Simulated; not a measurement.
# Sn10Bi4, a composed functional: a self-consistent calculation at fixed positions

Program: an electronic-structure code (development build), plane waves with its own PAW datasets. The cell is a known structure type with other elements put in, at an estimated volume. It was generated, and needn't be a real material.

## Input

Lengths are in Å, energies in eV and positions fractional. Keys for the starting density, mixing and convergence are left out.

```yaml
crystal:
  lattice:
    - [10.565196, 0.0, 0.0]
    - [0.0, 10.565196, 0.0]
    - [0.0, 0.0, 3.231216]
  atoms:
    - { symbol: Sn, position: [0.5, 0.0, 0.0] }
    - { symbol: Sn, position: [0.0, 0.5, 0.0] }
    - { symbol: Sn, position: [0.2046, 0.0635, 0.0] }
    - { symbol: Sn, position: [0.9365, 0.2046, 0.0] }
    - { symbol: Sn, position: [0.7954, 0.9365, 0.0] }
    - { symbol: Sn, position: [0.0635, 0.7954, 0.0] }
    - { symbol: Sn, position: [0.7046, 0.4365, 0.0] }
    - { symbol: Sn, position: [0.4365, 0.2954, 0.0] }
    - { symbol: Sn, position: [0.2954, 0.5635, 0.0] }
    - { symbol: Sn, position: [0.5635, 0.7046, 0.0] }
    - { symbol: Bi, position: [0.6782, 0.1782, 0.5] }
    - { symbol: Bi, position: [0.8218, 0.6782, 0.5] }
    - { symbol: Bi, position: [0.3218, 0.8218, 0.5] }
    - { symbol: Bi, position: [0.1782, 0.3218, 0.5] }
kpoints:
  mp_grid: { grid: [2, 2, 6], shift: [0.0, 0.0, 0.5] }
magnetization:
  spin_polarized: false
scf:
  occupations: { method: fermi_dirac }
  lower_state_search: "off"
hamiltonian:
  pseudopotentials: { kind: paw }
  xc: { exchange: r2scan, correlation: pbesol }
basis:
  ecutwfc: 500
```

## Result

- Free energy: -110174.3288 eV per cell, -7869.5949 eV per atom (its zero depends on the PAW datasets)
- Energy extrapolated to zero smearing: -110174.2230 eV per cell
- Valence electrons: 200
- k-points at the start of the run: 9
- Spin: not polarised

Electrons near each atom are the smooth valence density's integral over a sphere (radii in Å: Sn 1.40, Bi 1.40). The spheres may overlap, only waves up to 11 Å⁻¹ are summed, and the values aren't ionic charges.

| Atom | Electrons |
|---|---|
| Sn 1 | 12.26 |
| Sn 2 | 12.26 |
| Sn 3 | 12.20 |
| Sn 4 | 12.20 |
| Sn 5 | 12.20 |
| Sn 6 | 12.20 |
| Sn 7 | 12.20 |
| Sn 8 | 12.20 |
| Sn 9 | 12.20 |
| Sn 10 | 12.20 |
| Bi 11 | 12.93 |
| Bi 12 | 12.93 |
| Bi 13 | 12.93 |
| Bi 14 | 12.93 |

Long-wave Fourier components of the smooth valence density, as its integral over the cell times exp(-iG·r), in electrons:

| h k l | d, Å | Re | Im |
|---|---|---|---|
| 1 1 0 | 7.471 | -9.12 | 0.00 |
| 1 -1 0 | 7.471 | -9.12 | 0.00 |
| 0 2 0 | 5.283 | -13.0 | 0.00 |
| 2 0 0 | 5.283 | -13.0 | 0.00 |
| 1 2 0 | 4.725 | 10.8 | 0.00 |
| 1 -2 0 | 4.725 | -10.8 | 0.00 |
| 2 1 0 | 4.725 | -10.8 | 0.00 |
| 2 -1 0 | 4.725 | 10.8 | 0.00 |
| 2 2 0 | 3.735 | -11.1 | 0.00 |
| 2 -2 0 | 3.735 | -11.1 | 0.00 |
| 1 3 0 | 3.341 | -23.8 | 0.00 |
| 1 -3 0 | 3.341 | -23.8 | 0.00 |
| 3 1 0 | 3.341 | -23.8 | 0.00 |
| 3 -1 0 | 3.341 | -23.8 | 0.00 |

This state isn't known to be the ground state.
